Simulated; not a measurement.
# Eu4Si8Al8, PBE: a self-consistent calculation at fixed positions

Program: an electronic-structure code (development build), plane waves with its own PAW datasets. The cell is disordered. It was generated, and needn't be a real material.

## Input

Lengths are in Å, energies in eV and positions fractional. Keys for the starting density, mixing and convergence are left out.

```yaml
crystal:
  lattice:
    - [7.162308, 0.587369, -1.490093]
    - [0.601009, 8.778162, 0.636556]
    - [-0.931421, 2.786946, 7.942373]
  atoms:
    - { symbol: Eu, position: [0.433578, 0.357347, 0.722894] }
    - { symbol: Eu, position: [0.977888, 0.933945, 0.212737] }
    - { symbol: Eu, position: [0.600558, 0.579439, 0.115998] }
    - { symbol: Eu, position: [0.160886, 0.066387, 0.573631] }
    - { symbol: Si, position: [0.958391, 0.266782, 0.865494] }
    - { symbol: Si, position: [0.00886, 0.325358, 0.142773] }
    - { symbol: Si, position: [0.088316, 0.662353, 0.624551] }
    - { symbol: Si, position: [0.203355, 0.504852, 0.973283] }
    - { symbol: Si, position: [0.768253, 0.972722, 0.463081] }
    - { symbol: Si, position: [0.739014, 0.46194, 0.536695] }
    - { symbol: Si, position: [0.621959, 0.218917, 0.14031] }
    - { symbol: Si, position: [0.274025, 0.59745, 0.278324] }
    - { symbol: Al, position: [0.33317, 0.104445, 0.218924] }
    - { symbol: Al, position: [0.24506, 0.888546, 0.996411] }
    - { symbol: Al, position: [0.942344, 0.708291, 0.000385] }
    - { symbol: Al, position: [0.022665, 0.467973, 0.408586] }
    - { symbol: Al, position: [0.510467, 0.771815, 0.365646] }
    - { symbol: Al, position: [0.85024, 0.03571, 0.772634] }
    - { symbol: Al, position: [0.518323, 0.185002, 0.481367] }
    - { symbol: Al, position: [0.47025, 0.722524, 0.685131] }
kpoints:
  mp_grid: { grid: [3, 3, 3], shift: [0.5, 0.5, 0.5] }
magnetization:
  spin_polarized: false
scf:
  occupations: { method: fermi_dirac, width: 0.1072 }
  lower_state_search: "off"
hamiltonian:
  pseudopotentials: { kind: paw }
  xc: pbe
basis:
  ecutwfc: 420
```

## Result

- Free energy: -44424.1385 eV per cell, -2221.2069 eV per atom (its zero depends on the PAW datasets)
- Energy extrapolated to zero smearing: -44422.2364 eV per cell
- Valence electrons: 124
- k-points at the start of the run: 14
- Spin: not polarised

Electrons near each atom are the smooth valence density's integral over a sphere (radii in Å: Eu 1.40, Si 1.40, Al 1.40). The spheres may overlap, only waves up to 11 Å⁻¹ are summed, and the values aren't ionic charges.

| Atom | Electrons |
|---|---|
| Eu 1 | 14.73 |
| Eu 2 | 14.77 |
| Eu 3 | 14.77 |
| Eu 4 | 14.75 |
| Si 5 | 3.09 |
| Si 6 | 3.16 |
| Si 7 | 2.99 |
| Si 8 | 3.13 |
| Si 9 | 3.17 |
| Si 10 | 3.11 |
| Si 11 | 3.11 |
| Si 12 | 3.24 |
| Al 13 | 2.04 |
| Al 14 | 1.97 |
| Al 15 | 2.04 |
| Al 16 | 2.01 |
| Al 17 | 2.04 |
| Al 18 | 2.04 |
| Al 19 | 2.00 |
| Al 20 | 1.83 |

Long-wave Fourier components of the smooth valence density, as its integral over the cell times exp(-iG·r), in electrons:

| h k l | d, Å | Re | Im |
|---|---|---|---|
| 0 1 0 | 7.837 | -0.05 | -5.64 |
| 0 0 1 | 7.304 | -2.31 | -7.19 |
| 0 1 1 | 7.157 | 4.15 | 2.86 |
| 1 0 0 | 6.808 | 2.10 | -8.32 |
| 1 0 -1 | 6.186 | -19.5 | 23.2 |
| 1 1 0 | 5.991 | 24.1 | -2.07 |
| 1 -1 -1 | 5.205 | -3.48 | 9.08 |
| 1 1 1 | 4.699 | -1.50 | -6.39 |
| 1 -1 0 | 4.571 | 37.4 | -12.6 |
| 1 1 -1 | 4.569 | 11.6 | 8.55 |
| 0 1 -1 | 4.449 | -32.8 | 14.6 |
| 0 2 1 | 4.349 | -10.3 | -9.50 |
| 1 0 1 | 4.283 | 9.14 | 1.41 |
| 0 1 2 | 4.074 | 1.14 | 3.34 |

This state isn't known to be the ground state.
